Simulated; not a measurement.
# O2Os2S, PBE0: a self-consistent calculation at fixed positions

Program: an electronic-structure code (development build), plane waves with its own PAW datasets. The cell is a known structure type with other elements put in, at an estimated volume. It was generated, and needn't be a real material.

## Input

Lengths are in Å, energies in eV and positions fractional. Keys for the starting density, mixing and convergence are left out.

```yaml
crystal:
  lattice:
    - [3.333884, 0.0, 0.0]
    - [-1.666942, 2.887229, 0.0]
    - [0.0, 0.0, 5.925153]
  atoms:
    - { symbol: O, position: [0.3333, 0.6667, 0.62] }
    - { symbol: O, position: [0.6667, 0.3333, 0.38] }
    - { symbol: Os, position: [0.3333, 0.6667, 0.29] }
    - { symbol: Os, position: [0.6667, 0.3333, 0.71] }
    - { symbol: S, position: [0.0, 0.0, 0.0] }
kpoints:
  mp_grid: { grid: [4, 4, 2], shift: [0, 0, 0] }
magnetization:
  spin_polarized: false
scf:
  occupations: { method: gaussian, width: 0.0318 }
hamiltonian:
  pseudopotentials: { kind: paw }
  xc: pbe0
basis:
  ecutwfc: 420
```

## Result

The hybrid ran on the mesh above. Its free energy and density were then corrected to a 6×6×3 mesh, by adding the change that a PBE run showed between the two meshes.

- Free energy: -24795.3783 eV per cell, -4959.0757 eV per atom (its zero depends on the PAW datasets)
- Valence electrons: 50
- k-points at the start of the run: 14
- Spin: not polarised

Electrons near each atom are the smooth valence density's integral over a sphere (radii in Å: O 0.95, Os 1.40, S 1.32). The spheres may overlap, only waves up to 11 Å⁻¹ are summed, and the values aren't ionic charges.

| Atom | Electrons |
|---|---|
| O 1 | 5.94 |
| O 2 | 5.94 |
| Os 3 | 15.34 |
| Os 4 | 15.34 |
| S 5 | 5.59 |

Long-wave Fourier components of the smooth valence density, as its integral over the cell times exp(-iG·r), in electrons:

| h k l | d, Å | Re | Im |
|---|---|---|---|
| 0 0 1 | 5.925 | -9.89 | 0.00 |
| 0 0 2 | 2.963 | -12.4 | 0.00 |
| 0 1 0 | 2.887 | -10.5 | 0.00 |
| 1 0 0 | 2.887 | -10.5 | 0.00 |
| 1 -1 0 | 2.887 | -10.6 | 0.00 |
| 0 1 1 | 2.595 | 14.9 | 0.00 |
| 0 1 -1 | 2.595 | -1.52 | 0.00 |
| 1 0 1 | 2.595 | -1.52 | 0.00 |
| 1 0 -1 | 2.595 | 14.9 | 0.00 |
| 1 -1 1 | 2.595 | 14.9 | 0.00 |
| 1 -1 -1 | 2.595 | -1.52 | 0.00 |
| 0 1 2 | 2.068 | 6.34 | 0.00 |
| 0 1 -2 | 2.068 | 4.75 | 0.00 |
| 1 0 2 | 2.068 | 4.75 | 0.00 |

This state isn't known to be the ground state.
